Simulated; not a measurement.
# LiSr2OsO6, PBE: a self-consistent calculation at fixed positions

Program: an electronic-structure code (development build), plane waves with its own PAW datasets. The cell is a known structure type with other elements put in, then strained and with its atoms displaced. It was generated, and needn't be a real material.

## Input

Lengths are in Å, energies in eV and positions fractional. Keys for the starting density, mixing and convergence are left out.

```yaml
crystal:
  lattice:
    - [0.016457, 4.187438, 4.172802]
    - [4.130804, 0.125426, 4.063833]
    - [4.143612, 4.091277, 0.112618]
  atoms:
    - { symbol: Li, position: [0.490942, 0.453232, 0.578422] }
    - { symbol: Sr, position: [0.236464, 0.246368, 0.246388] }
    - { symbol: Sr, position: [0.77242, 0.728936, 0.729967] }
    - { symbol: Os, position: [0.967223, 0.039532, 0.993641] }
    - { symbol: O, position: [0.741752, 0.236845, 0.203363] }
    - { symbol: O, position: [0.264585, 0.752577, 0.227203] }
    - { symbol: O, position: [0.242184, 0.718208, 0.802455] }
    - { symbol: O, position: [0.715109, 0.278467, 0.761609] }
    - { symbol: O, position: [0.206196, 0.236013, 0.828058] }
    - { symbol: O, position: [0.778879, 0.751834, 0.250702] }
kpoints:
  mp_grid: { grid: [4, 4, 4], shift: [0.0, 0.5, 0.0] }
magnetization:
  spin_polarized: false
scf:
  occupations: { method: fermi_dirac }
  lower_state_search: "off"
hamiltonian:
  pseudopotentials: { kind: paw }
  xc: pbe
basis:
  ecutwfc: 420
```

## Result

- Free energy: -22084.9158 eV per cell, -2208.4916 eV per atom (its zero depends on the PAW datasets)
- Energy extrapolated to zero smearing: -22084.8198 eV per cell
- Valence electrons: 75
- k-points at the start of the run: 32
- Spin: not polarised

Electrons near each atom are the smooth valence density's integral over a sphere (radii in Å: Li 1.40, Sr 1.40, Os 1.40, O 0.95). The spheres may overlap, only waves up to 11 Å⁻¹ are summed, and the values aren't ionic charges.

| Atom | Electrons |
|---|---|
| Li 1 | 3.87 |
| Sr 2 | 7.99 |
| Sr 3 | 7.97 |
| Os 4 | 16.03 |
| O 5 | 5.86 |
| O 6 | 5.53 |
| O 7 | 5.56 |
| O 8 | 5.67 |
| O 9 | 5.73 |
| O 10 | 5.62 |

Long-wave Fourier components of the smooth valence density, as its integral over the cell times exp(-iG·r), in electrons:

| h k l | d, Å | Re | Im |
|---|---|---|---|
| 1 1 1 | 4.819 | 13.2 | 0.85 |
| 1 0 0 | 4.794 | 11.9 | 2.13 |
| 0 0 1 | 4.643 | 16.3 | 0.86 |
| 0 1 0 | 4.624 | 7.62 | -3.35 |
| 0 1 1 | 4.129 | 11.2 | -8.70 |
| 1 0 1 | 4.072 | 10.0 | -1.57 |
| 1 1 0 | 4.058 | 11.5 | 0.44 |
| 2 1 1 | 2.956 | 10.3 | 4.82 |
| 1 1 2 | 2.910 | 10.5 | -3.95 |
| 1 2 1 | 2.895 | 10.5 | -2.48 |
| 1 0 -1 | 2.893 | 11.3 | -1.13 |
| 1 -1 0 | 2.889 | 9.48 | 1.88 |
| 0 1 -1 | 2.799 | 9.06 | -0.92 |
| 1 2 2 | 2.501 | 1.62 | -1.93 |

This state isn't known to be the ground state.
